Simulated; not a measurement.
# Sr3V2O6, a composed functional: a self-consistent calculation at fixed positions

Program: an electronic-structure code (development build), plane waves with its own PAW datasets. The cell is a crystal's, with a point defect. It was generated, and needn't be a real material.

## Input

Lengths are in Å, energies in eV and positions fractional. Keys for the starting density, mixing and convergence are left out.

```yaml
crystal:
  lattice:
    - [0.0086, 3.945822, 0.079847]
    - [3.873979, 0.0086, 0.000109]
    - [1.941002, 1.766498, -10.757279]
  atoms:
    - { symbol: Sr, position: [0.523452, 0.492847, 0.995427] }
    - { symbol: Sr, position: [0.290515, 0.306416, 0.367748] }
    - { symbol: Sr, position: [0.65934, 0.717069, 0.633196] }
    - { symbol: V, position: [0.081699, 0.063008, 0.807092] }
    - { symbol: V, position: [0.92717, 0.907279, 0.194268] }
    - { symbol: O, position: [0.181273, 0.23976, 0.591605] }
    - { symbol: O, position: [0.808394, 0.798812, 0.389905] }
    - { symbol: O, position: [0.620983, 0.095446, 0.799494] }
    - { symbol: O, position: [0.075343, 0.535685, 0.814783] }
    - { symbol: O, position: [0.408992, 0.899948, 0.182042] }
    - { symbol: O, position: [0.900482, 0.404203, 0.181231] }
kpoints:
  mp_grid: { grid: [5, 5, 2], shift: [0.5, 0.0, 0.5] }
magnetization:
  spin_polarized: false
scf:
  occupations: { method: fermi_dirac }
  lower_state_search: "off"
hamiltonian:
  pseudopotentials: { kind: paw }
  xc: { exchange: r2scan, correlation: pbesol }
basis:
  ecutwfc: 500
```

## Result

- Free energy: -19960.2297 eV per cell, -1814.5663 eV per atom (its zero depends on the PAW datasets)
- Energy extrapolated to zero smearing: -19960.1257 eV per cell
- Valence electrons: 92
- k-points at the start of the run: 25
- Spin: not polarised

Electrons near each atom are the smooth valence density's integral over a sphere (radii in Å: Sr 1.40, V 1.40, O 0.95). The spheres may overlap, only waves up to 11 Å⁻¹ are summed, and the values aren't ionic charges.

| Atom | Electrons |
|---|---|
| Sr 1 | 8.02 |
| Sr 2 | 8.05 |
| Sr 3 | 8.02 |
| V 4 | 12.82 |
| V 5 | 12.74 |
| O 6 | 5.61 |
| O 7 | 5.62 |
| O 8 | 5.75 |
| O 9 | 5.75 |
| O 10 | 5.72 |
| O 11 | 5.74 |

Long-wave Fourier components of the smooth valence density, as its integral over the cell times exp(-iG·r), in electrons:

| h k l | d, Å | Re | Im |
|---|---|---|---|
| 0 0 1 | 10.791 | 4.90 | 0.02 |
| 0 0 2 | 5.395 | -22.8 | -0.20 |
| 1 0 0 | 3.907 | 11.1 | 1.16 |
| 1 0 1 | 3.852 | 5.50 | 0.83 |
| 0 1 1 | 3.813 | 7.68 | 0.19 |
| 0 1 0 | 3.813 | 8.62 | -0.38 |
| 0 0 3 | 3.597 | -16.4 | -0.65 |
| 1 0 -1 | 3.517 | -4.41 | 2.37 |
| 0 1 2 | 3.411 | -9.05 | -1.46 |
| 0 1 -1 | 3.411 | -7.56 | 0.40 |
| 1 0 2 | 3.401 | -9.27 | 1.00 |
| 1 0 -2 | 2.971 | -19.0 | -3.19 |
| 0 1 3 | 2.883 | -18.3 | -0.42 |
| 0 1 -2 | 2.883 | -20.2 | -0.86 |

This state isn't known to be the ground state.
